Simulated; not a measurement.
# Cs2Gd2Zn2Se6, PBE: a self-consistent calculation at fixed positions

Program: an electronic-structure code (development build), plane waves with its own PAW datasets. The cell is disordered. It was generated, and needn't be a real material.

## Input

Lengths are in Å, energies in eV and positions fractional. Keys for the starting density, mixing and convergence are left out.

```yaml
crystal:
  lattice:
    - [7.693841, -0.657829, -0.38333]
    - [-0.902709, 7.172159, -0.250298]
    - [-1.014211, -1.063295, 6.811283]
  atoms:
    - { symbol: Cs, position: [0.748653, 0.46491, 0.23258] }
    - { symbol: Cs, position: [0.260142, 0.151216, 0.308573] }
    - { symbol: Gd, position: [0.120868, 0.837695, 0.773579] }
    - { symbol: Gd, position: [0.585992, 0.897785, 0.014471] }
    - { symbol: Zn, position: [0.921281, 0.201644, 0.548809] }
    - { symbol: Zn, position: [0.592842, 0.164826, 0.707966] }
    - { symbol: Se, position: [0.768682, 0.526128, 0.738498] }
    - { symbol: Se, position: [0.452682, 0.596106, 0.607327] }
    - { symbol: Se, position: [0.197902, 0.685681, 0.361885] }
    - { symbol: Se, position: [0.353338, 0.475585, 0.921569] }
    - { symbol: Se, position: [0.021038, 0.312336, 0.941031] }
    - { symbol: Se, position: [0.732102, 0.869895, 0.596128] }
kpoints:
  mp_grid: { grid: [3, 3, 3], shift: [0.5, 0.0, 0.5] }
magnetization:
  spin_polarized: false
scf:
  occupations: { method: fermi_dirac }
  lower_state_search: "off"
hamiltonian:
  pseudopotentials: { kind: paw }
  xc: pbe
basis:
  ecutwfc: 420
```

## Result

- Free energy: -69448.3280 eV per cell, -5787.3607 eV per atom (its zero depends on the PAW datasets)
- Energy extrapolated to zero smearing: -69447.3674 eV per cell
- Valence electrons: 174
- k-points at the start of the run: 14
- Spin: not polarised

Electrons near each atom are the smooth valence density's integral over a sphere (radii in Å: Cs 1.40, Gd 1.40, Zn 1.40, Se 1.40). The spheres may overlap, only waves up to 11 Å⁻¹ are summed, and the values aren't ionic charges.

| Atom | Electrons |
|---|---|
| Cs 1 | 6.72 |
| Cs 2 | 6.68 |
| Gd 3 | 15.76 |
| Gd 4 | 15.80 |
| Zn 5 | 11.06 |
| Zn 6 | 11.05 |
| Se 7 | 14.99 |
| Se 8 | 14.94 |
| Se 9 | 14.93 |
| Se 10 | 14.89 |
| Se 11 | 14.91 |
| Se 12 | 14.99 |

Long-wave Fourier components of the smooth valence density, as its integral over the cell times exp(-iG·r), in electrons:

| h k l | d, Å | Re | Im |
|---|---|---|---|
| 1 0 0 | 7.374 | -5.63 | 5.89 |
| 0 1 0 | 6.915 | -15.6 | 14.8 |
| 0 0 1 | 6.698 | -4.70 | 47.8 |
| 1 -1 0 | 5.801 | -5.90 | 27.3 |
| 1 0 -1 | 5.620 | 16.3 | -5.84 |
| 0 1 -1 | 5.420 | -1.92 | -8.75 |
| 1 1 0 | 4.523 | 11.9 | -2.73 |
| 1 0 1 | 4.486 | -21.8 | -13.4 |
| 1 -1 1 | 4.391 | -2.33 | 16.6 |
| 1 -1 -1 | 4.379 | -2.86 | -2.75 |
| 0 1 1 | 4.370 | -7.08 | -16.9 |
| 1 1 -1 | 4.344 | -21.7 | -15.7 |
| 2 0 0 | 3.687 | -7.99 | -15.0 |
| 2 -1 0 | 3.644 | -12.7 | -10.1 |

This state isn't known to be the ground state.
